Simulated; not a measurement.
# N4Th3, PBE: a self-consistent calculation at fixed positions

Program: an electronic-structure code (development build), plane waves with its own PAW datasets. The cell matches entry 2107066 of the Crystallography Open Database, at 1.016 times its volume per atom.

## Input

Lengths are in Å, energies in eV and positions fractional. Keys for the starting density, mixing and convergence are left out.

```yaml
crystal:
  lattice:
    - [1.94802528, 1.12469679, 9.17959782]
    - [-1.94802528, 1.12469679, 9.17959782]
    - [0.0, -2.24938353, 9.17959782]
  atoms:
    - { symbol: "N", position: [0.3766, 0.3766, 0.3766] }
    - { symbol: "N", position: [0.6234, 0.6234, 0.6234] }
    - { symbol: Th, position: [0.0, 0.0, 0.0] }
    - { symbol: Th, position: [0.2221, 0.2221, 0.2221] }
    - { symbol: Th, position: [0.7779, 0.7779, 0.7779] }
    - { symbol: "N", position: [0.132, 0.132, 0.132] }
    - { symbol: "N", position: [0.868, 0.868, 0.868] }
kpoints:
  mp_grid: { grid: [5, 5, 5], shift: [0.5, 0.5, 0.5] }
magnetization:
  spin_polarized: false
scf:
  occupations: { method: fermi_dirac }
  lower_state_search: "off"
hamiltonian:
  pseudopotentials: { kind: paw }
  xc: pbe
basis:
  ecutwfc: 420
```

## Result

- Free energy: -41248.1099 eV per cell, -5892.5871 eV per atom (its zero depends on the PAW datasets)
- Energy extrapolated to zero smearing: -41248.1098 eV per cell
- Valence electrons: 56
- k-points at the start of the run: 19
- Spin: not polarised

Electrons near each atom are the smooth valence density's integral over a sphere (radii in Å: N 1.02, Th 1.40). The spheres may overlap, only waves up to 11 Å⁻¹ are summed, and the values aren't ionic charges.

| Atom | Electrons |
|---|---|
| N 1 | 4.74 |
| N 2 | 4.74 |
| Th 3 | 8.58 |
| Th 4 | 8.71 |
| Th 5 | 8.71 |
| N 6 | 4.99 |
| N 7 | 4.99 |

Long-wave Fourier components of the smooth valence density, as its integral over the cell times exp(-iG·r), in electrons:

| h k l | d, Å | Re | Im |
|---|---|---|---|
| 1 1 1 | 9.180 | -1.11 | 0.00 |
| 2 2 2 | 4.590 | 1.88 | 0.00 |
| 0 1 0 | 3.349 | 6.17 | 0.00 |
| 1 0 0 | 3.349 | 6.17 | 0.00 |
| 0 0 1 | 3.349 | 6.17 | 0.00 |
| 0 1 1 | 3.277 | -4.61 | 0.00 |
| 1 0 1 | 3.277 | -4.61 | 0.00 |
| 1 1 0 | 3.277 | -4.61 | 0.00 |
| 3 3 3 | 3.060 | 9.50 | 0.00 |
| 1 2 1 | 3.030 | -4.20 | 0.00 |
| 2 1 1 | 3.030 | -4.20 | 0.00 |
| 1 1 2 | 3.030 | -4.20 | 0.00 |
| 1 2 2 | 2.877 | 10.4 | 0.00 |
| 2 1 2 | 2.877 | 10.4 | 0.00 |

This state isn't known to be the ground state.
